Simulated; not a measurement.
# CaPb3, PBEsol with spin-orbit coupling: a self-consistent calculation at fixed positions

Program: an electronic-structure code (development build), plane waves with its own PAW datasets. The cell matches entry 5910096 of the Crystallography Open Database, at 1.040 times its volume per atom.

## Input

Lengths are in Å, energies in eV and positions fractional. Keys for the starting density, mixing and convergence are left out.

```yaml
crystal:
  lattice:
    - [4.95537039, 0.0, 0.0]
    - [0.0, 4.95537039, 0.0]
    - [0.0, 0.0, 4.95537039]
  atoms:
    - { symbol: Ca, position: [0.0, 0.0, 0.0] }
    - { symbol: Pb, position: [0.0, 0.5, 0.5] }
    - { symbol: Pb, position: [0.5, 0.0, 0.5] }
    - { symbol: Pb, position: [0.5, 0.5, 0.0] }
kpoints:
  mp_grid: { grid: [4, 4, 4], shift: [0.0, 0.0, 0.0] }
magnetization:
  noncollinear: true
  spin_orbit: true
scf:
  occupations: { method: fermi_dirac }
hamiltonian:
  pseudopotentials: { kind: paw_fr }
  xc: pbesol
basis:
  ecutwfc: 420
```

## Result

- Free energy: -37173.4648 eV per cell, -9293.3662 eV per atom (its zero depends on the PAW datasets)
- Energy extrapolated to zero smearing: -37173.4295 eV per cell
- Valence electrons: 52
- k-points at the start of the run: 10
- Spin: spinor wavefunctions, with every site's spin moment under 0.01 μB

Electrons near each atom are the smooth valence density's integral over a sphere (radii in Å: Ca 1.40, Pb 1.40). The spheres may overlap, only waves up to 11 Å⁻¹ are summed, and the values aren't ionic charges.

| Atom | Electrons |
|---|---|
| Ca 1 | 8.37 |
| Pb 2 | 12.04 |
| Pb 3 | 12.04 |
| Pb 4 | 12.04 |

Long-wave Fourier components of the smooth valence density, as its integral over the cell times exp(-iG·r), in electrons:

| h k l | d, Å | Re | Im |
|---|---|---|---|
| 0 0 1 | 4.955 | -3.22 | 0.00 |
| 0 1 0 | 4.955 | -3.22 | 0.00 |
| 1 0 0 | 4.955 | -3.22 | 0.00 |
| 0 1 1 | 3.504 | -2.46 | 0.00 |
| 0 1 -1 | 3.504 | -2.46 | 0.00 |
| 1 0 1 | 3.504 | -2.46 | 0.00 |
| 1 0 -1 | 3.504 | -2.46 | 0.00 |
| 1 1 0 | 3.504 | -2.46 | 0.00 |
| 1 -1 0 | 3.504 | -2.46 | 0.00 |
| 1 1 1 | 2.861 | 26.6 | 0.00 |
| 1 1 -1 | 2.861 | 26.6 | 0.00 |
| 1 -1 1 | 2.861 | 26.6 | 0.00 |
| 1 -1 -1 | 2.861 | 26.6 | 0.00 |
| 0 0 2 | 2.478 | 22.5 | 0.00 |

This state isn't known to be the ground state.
